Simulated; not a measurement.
# Ta2O5, PBE with spin-orbit coupling: a self-consistent calculation at fixed positions

Program: an electronic-structure code (development build), plane waves with its own PAW datasets. The cell is strained, with displaced atoms. It was generated, and needn't be a real material.

## Input

Lengths are in Å, energies in eV and positions fractional. Keys for the starting density, mixing and convergence are left out.

```yaml
crystal:
  lattice:
    - [2.56879688, 2.3267977, -0.01287676]
    - [2.65302067, -2.42045098, -0.0153955]
    - [1.85712339, -0.03574839, -5.42336213]
  atoms:
    - { symbol: Ta, position: [0.22047467, 0.20319403, 0.72349464] }
    - { symbol: Ta, position: [0.77024438, 0.79768847, 0.265708] }
    - { symbol: O, position: [0.36615416, 0.01695961, 0.06637195] }
    - { symbol: O, position: [0.97905568, 0.64738658, 0.93882534] }
    - { symbol: O, position: [0.75179529, 0.42295555, 0.6796445] }
    - { symbol: O, position: [0.57902268, 0.23179716, 0.32762994] }
    - { symbol: O, position: [0.18797072, 0.80924271, 0.49776117] }
kpoints:
  mp_grid: { grid: [5, 5, 4], shift: [0.0, 0.5, 0.0] }
magnetization:
  noncollinear: true
  spin_orbit: true
scf:
  occupations: { method: gaussian, width: 0.0132 }
hamiltonian:
  pseudopotentials: { kind: paw_fr }
  xc: pbe
basis:
  ecutwfc: 420
```

## Result

- Free energy: -22747.6559 eV per cell, -3249.6651 eV per atom (its zero depends on the PAW datasets)
- Energy extrapolated to zero smearing: -22747.6559 eV per cell
- Valence electrons: 56
- k-points at the start of the run: 51
- Spin: spinor wavefunctions, with every site's spin moment under 0.01 μB

Electrons near each atom are the smooth valence density's integral over a sphere (radii in Å: Ta 1.40, O 0.95). The spheres may overlap, only waves up to 11 Å⁻¹ are summed, and the values aren't ionic charges.

| Atom | Electrons |
|---|---|
| Ta 1 | 11.83 |
| Ta 2 | 12.15 |
| O 3 | 5.81 |
| O 4 | 5.75 |
| O 5 | 5.94 |
| O 6 | 5.99 |
| O 7 | 5.83 |

Long-wave Fourier components of the smooth valence density, as its integral over the cell times exp(-iG·r), in electrons:

| h k l | d, Å | Re | Im |
|---|---|---|---|
| 0 0 1 | 5.413 | -2.84 | -0.23 |
| 0 1 0 | 3.477 | 4.28 | 0.84 |
| 1 0 0 | 3.363 | 1.43 | -0.24 |
| 0 1 1 | 3.295 | 10.6 | -5.06 |
| 1 0 1 | 3.195 | 10.7 | 6.13 |
| 0 0 2 | 2.707 | -5.87 | -0.60 |
| 0 1 -1 | 2.658 | -6.49 | 8.44 |
| 1 0 -1 | 2.607 | -6.09 | -7.01 |
| 1 1 1 | 2.587 | -0.71 | 0.74 |
| 1 1 0 | 2.465 | -7.40 | 0.16 |
| 0 1 2 | 2.427 | -1.90 | 7.22 |
| 1 0 2 | 2.385 | -0.67 | -7.26 |
| 1 -1 0 | 2.373 | -1.29 | -15.0 |
| 1 1 2 | 2.222 | -3.94 | 1.22 |

This state isn't known to be the ground state.
